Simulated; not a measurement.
# K3GaCl6, HSE06: a self-consistent calculation at fixed positions

Program: an electronic-structure code (development build), plane waves with its own PAW datasets. The cell is a known structure type with other elements put in, at an estimated volume. It was generated, and needn't be a real material.

## Input

Lengths are in Å, energies in eV and positions fractional. Keys for the starting density, mixing and convergence are left out.

```yaml
crystal:
  lattice:
    - [0.0, 4.902874, 4.902874]
    - [4.902874, 0.0, 4.902874]
    - [4.902874, 4.902874, 0.0]
  atoms:
    - { symbol: K, position: [0.25, 0.25, 0.25] }
    - { symbol: K, position: [0.75, 0.75, 0.75] }
    - { symbol: K, position: [0.0, 0.0, 0.0] }
    - { symbol: Ga, position: [0.5, 0.5, 0.5] }
    - { symbol: Cl, position: [0.7098, 0.2902, 0.2902] }
    - { symbol: Cl, position: [0.2902, 0.7098, 0.2902] }
    - { symbol: Cl, position: [0.2902, 0.7098, 0.7098] }
    - { symbol: Cl, position: [0.7098, 0.2902, 0.7098] }
    - { symbol: Cl, position: [0.2902, 0.2902, 0.7098] }
    - { symbol: Cl, position: [0.7098, 0.7098, 0.2902] }
kpoints:
  mp_grid: { grid: [2, 2, 2], shift: [0, 0, 0] }
magnetization:
  spin_polarized: false
scf:
  occupations: { method: fermi_dirac }
hamiltonian:
  pseudopotentials: { kind: paw }
  xc: hse06
basis:
  ecutwfc: 420
```

## Result

The hybrid ran on the mesh above. Its free energy and density were then corrected to a 3×3×3 mesh, by adding the change that a PBE run showed between the two meshes.

- Free energy: -14892.1433 eV per cell, -1489.2143 eV per atom (its zero depends on the PAW datasets)
- Valence electrons: 82
- k-points at the start of the run: 3
- Spin: not polarised

Electrons near each atom are the smooth valence density's integral over a sphere (radii in Å: K 1.40, Ga 1.40, Cl 1.28). The spheres may overlap, only waves up to 11 Å⁻¹ are summed, and the values aren't ionic charges.

| Atom | Electrons |
|---|---|
| K 1 | 7.78 |
| K 2 | 7.78 |
| K 3 | 7.94 |
| Ga 4 | 14.13 |
| Cl 5 | 6.48 |
| Cl 6 | 6.48 |
| Cl 7 | 6.48 |
| Cl 8 | 6.48 |
| Cl 9 | 6.48 |
| Cl 10 | 6.48 |

Long-wave Fourier components of the smooth valence density, as its integral over the cell times exp(-iG·r), in electrons:

| h k l | d, Å | Re | Im |
|---|---|---|---|
| 0 0 1 | 5.661 | -12.8 | 0.00 |
| 0 1 0 | 5.661 | -12.8 | 0.00 |
| 1 0 0 | 5.661 | -12.8 | 0.00 |
| 1 1 1 | 5.661 | -12.8 | 0.00 |
| 0 1 1 | 4.903 | 16.5 | 0.00 |
| 1 0 1 | 4.903 | 16.5 | 0.00 |
| 1 1 0 | 4.903 | 16.5 | 0.00 |
| 0 1 -1 | 3.467 | 20.1 | 0.00 |
| 1 0 -1 | 3.467 | 20.1 | 0.00 |
| 1 1 2 | 3.467 | 20.1 | 0.00 |
| 1 2 1 | 3.467 | 20.1 | 0.00 |
| 1 -1 0 | 3.467 | 20.1 | 0.00 |
| 2 1 1 | 3.467 | 20.1 | 0.00 |
| 0 1 2 | 2.957 | -2.62 | 0.00 |

This state isn't known to be the ground state.
